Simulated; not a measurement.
# Br2S2La2Ni2, r2SCAN with spin-orbit coupling: a self-consistent calculation at fixed positions

Program: an electronic-structure code (development build), plane waves with its own PAW datasets. The cell is a known structure type with other elements put in, at an estimated volume. It was generated, and needn't be a real material.

## Input

Lengths are in Å, energies in eV and positions fractional. Keys for the starting density, mixing and convergence are left out.

```yaml
crystal:
  lattice:
    - [4.338019, 0.0, 0.0]
    - [0.0, 4.338019, 0.0]
    - [0.0, 0.0, 9.24586]
  atoms:
    - { symbol: Br, position: [0.25, 0.75, 0.0] }
    - { symbol: Br, position: [0.75, 0.25, 0.0] }
    - { symbol: S, position: [0.25, 0.25, 0.661] }
    - { symbol: S, position: [0.75, 0.75, 0.339] }
    - { symbol: La, position: [0.25, 0.25, 0.1478] }
    - { symbol: La, position: [0.75, 0.75, 0.8522] }
    - { symbol: Ni, position: [0.25, 0.75, 0.5], spin: 2, spin_axis: [0.0, 0.0, 1.0] }
    - { symbol: Ni, position: [0.75, 0.25, 0.5], spin: 2, spin_axis: [0.0, 0.0, 1.0] }
kpoints:
  mp_grid: { grid: [4, 4, 2], shift: [0.0, 0.0, 0.0] }
magnetization:
  noncollinear: true
  spin_orbit: true
scf:
  occupations: { method: fermi_dirac }
hamiltonian:
  pseudopotentials: { kind: paw_fr }
  xc: r2scan
basis:
  ecutwfc: 500
```

## Result

- Free energy: -31579.3589 eV per cell, -3947.4199 eV per atom (its zero depends on the PAW datasets)
- Energy extrapolated to zero smearing: -31579.2277 eV per cell
- Valence electrons: 84
- k-points at the start of the run: 12
- Spin: spinor wavefunctions
- Total spin moment of the cell: about (0.0, 0.0, 1.1) μB

Electrons near each atom are the smooth valence density's integral over a sphere (radii in Å: Br 1.40, S 1.32, La 1.40, Ni 1.38). The spheres may overlap, only waves up to 11 Å⁻¹ are summed, and the values aren't ionic charges. The spin moments are the program's own, under a smooth weight round each atom that overlaps its neighbours', so an atom can show some of a neighbour's spin and they needn't add up to the total.

| Atom | Electrons | Spin moment (x, y, z), μB |
|---|---|---|
| Br 1 | 6.77 | 0.00, 0.00, -0.02 |
| Br 2 | 6.77 | 0.00, 0.00, -0.02 |
| S 3 | 5.20 | 0.00, 0.00, 0.04 |
| S 4 | 5.20 | 0.00, 0.00, 0.04 |
| La 5 | 8.60 | 0.00, 0.00, -0.07 |
| La 6 | 8.60 | 0.00, 0.00, -0.07 |
| Ni 7 | 17.09 | 0.00, 0.00, 0.75 |
| Ni 8 | 17.09 | 0.00, 0.00, 0.75 |

Long-wave Fourier components of the smooth valence density, as its integral over the cell times exp(-iG·r), in electrons:

| h k l | d, Å | Re | Im |
|---|---|---|---|
| 0 0 1 | 9.246 | -16.5 | 0.00 |
| 0 0 2 | 4.623 | 33.6 | 0.00 |
| 0 1 1 | 3.927 | -2.89 | 0.00 |
| 0 1 -1 | 3.927 | 2.89 | 0.00 |
| 1 0 1 | 3.927 | -2.89 | 0.00 |
| 1 0 -1 | 3.927 | 2.89 | 0.00 |
| 0 1 2 | 3.163 | -13.6 | 0.00 |
| 0 1 -2 | 3.163 | 13.6 | 0.00 |
| 1 0 2 | 3.163 | -13.6 | 0.00 |
| 1 0 -2 | 3.163 | 13.6 | 0.00 |
| 0 0 3 | 3.082 | -23.9 | 0.00 |
| 1 1 0 | 3.067 | 19.7 | 0.00 |
| 1 -1 0 | 3.067 | -19.7 | 0.00 |
| 1 1 1 | 2.911 | -23.5 | 0.00 |

This state isn't known to be the ground state.
